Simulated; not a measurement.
# Ag2Mg2As2, r2SCAN: a self-consistent calculation at fixed positions

Program: an electronic-structure code (development build), plane waves with its own PAW datasets. The cell is strained, with displaced atoms. It was generated, and needn't be a real material.

## Input

Lengths are in Å, energies in eV and positions fractional. Keys for the starting density, mixing and convergence are left out.

```yaml
crystal:
  lattice:
    - [-3.223039, 6.265165, 3.103741]
    - [3.137423, -0.019814, 3.057751]
    - [3.176417, 3.138676, -0.058808]
  atoms:
    - { symbol: Ag, position: [0.117741, 0.34462, 0.241976] }
    - { symbol: Ag, position: [0.602645, 0.831502, 0.23705] }
    - { symbol: Mg, position: [0.043175, 0.986574, 0.057827] }
    - { symbol: Mg, position: [0.465646, 0.491373, 0.904346] }
    - { symbol: As, position: [0.271249, 0.725337, 0.421367] }
    - { symbol: As, position: [0.74373, 0.247314, 0.526863] }
kpoints:
  mp_grid: { grid: [3, 5, 5], shift: [0.5, 0.0, 0.5] }
magnetization:
  spin_polarized: false
scf:
  occupations: { method: gaussian, width: 0.036 }
  lower_state_search: "off"
hamiltonian:
  pseudopotentials: { kind: paw }
  xc: r2scan
basis:
  ecutwfc: 500
```

## Result

- Free energy: -28789.8057 eV per cell, -4798.3009 eV per atom (its zero depends on the PAW datasets)
- Energy extrapolated to zero smearing: -28789.8053 eV per cell
- Valence electrons: 88
- k-points at the start of the run: 38
- Spin: not polarised

Electrons near each atom are the smooth valence density's integral over a sphere (radii in Å: Ag 1.40, Mg 1.40, As 1.40). The spheres may overlap, only waves up to 11 Å⁻¹ are summed, and the values aren't ionic charges.

| Atom | Electrons |
|---|---|
| Ag 1 | 18.35 |
| Ag 2 | 18.31 |
| Mg 3 | 9.12 |
| Mg 4 | 8.99 |
| As 5 | 14.26 |
| As 6 | 14.02 |

Long-wave Fourier components of the smooth valence density, as the integral over the cell of the density times exp(-iG·r), in electrons:

| h k l | d, Å | Re | Im |
|---|---|---|---|
| 1 0 0 | 7.286 | -3.59 | -5.48 |
| 1 0 1 | 3.806 | -6.12 | -9.86 |
| 0 1 1 | 3.786 | 10.7 | -3.30 |
| 0 1 0 | 3.735 | -2.67 | 0.73 |
| 0 0 1 | 3.668 | -5.89 | -30.4 |
| 2 0 0 | 3.643 | -3.53 | -26.6 |
| 1 -1 0 | 3.608 | -3.53 | 29.6 |
| 1 1 1 | 3.577 | -20.3 | 23.5 |
| 1 -1 -1 | 3.178 | 5.69 | -3.04 |
| 2 0 1 | 3.140 | 3.33 | -4.56 |
| 1 1 0 | 3.098 | 10.0 | -6.89 |
| 1 0 -1 | 2.920 | 9.08 | 1.03 |
| 2 -1 0 | 2.891 | 4.72 | -8.49 |
| 2 1 1 | 2.837 | 0.62 | -12.9 |

This state isn't known to be the ground state.
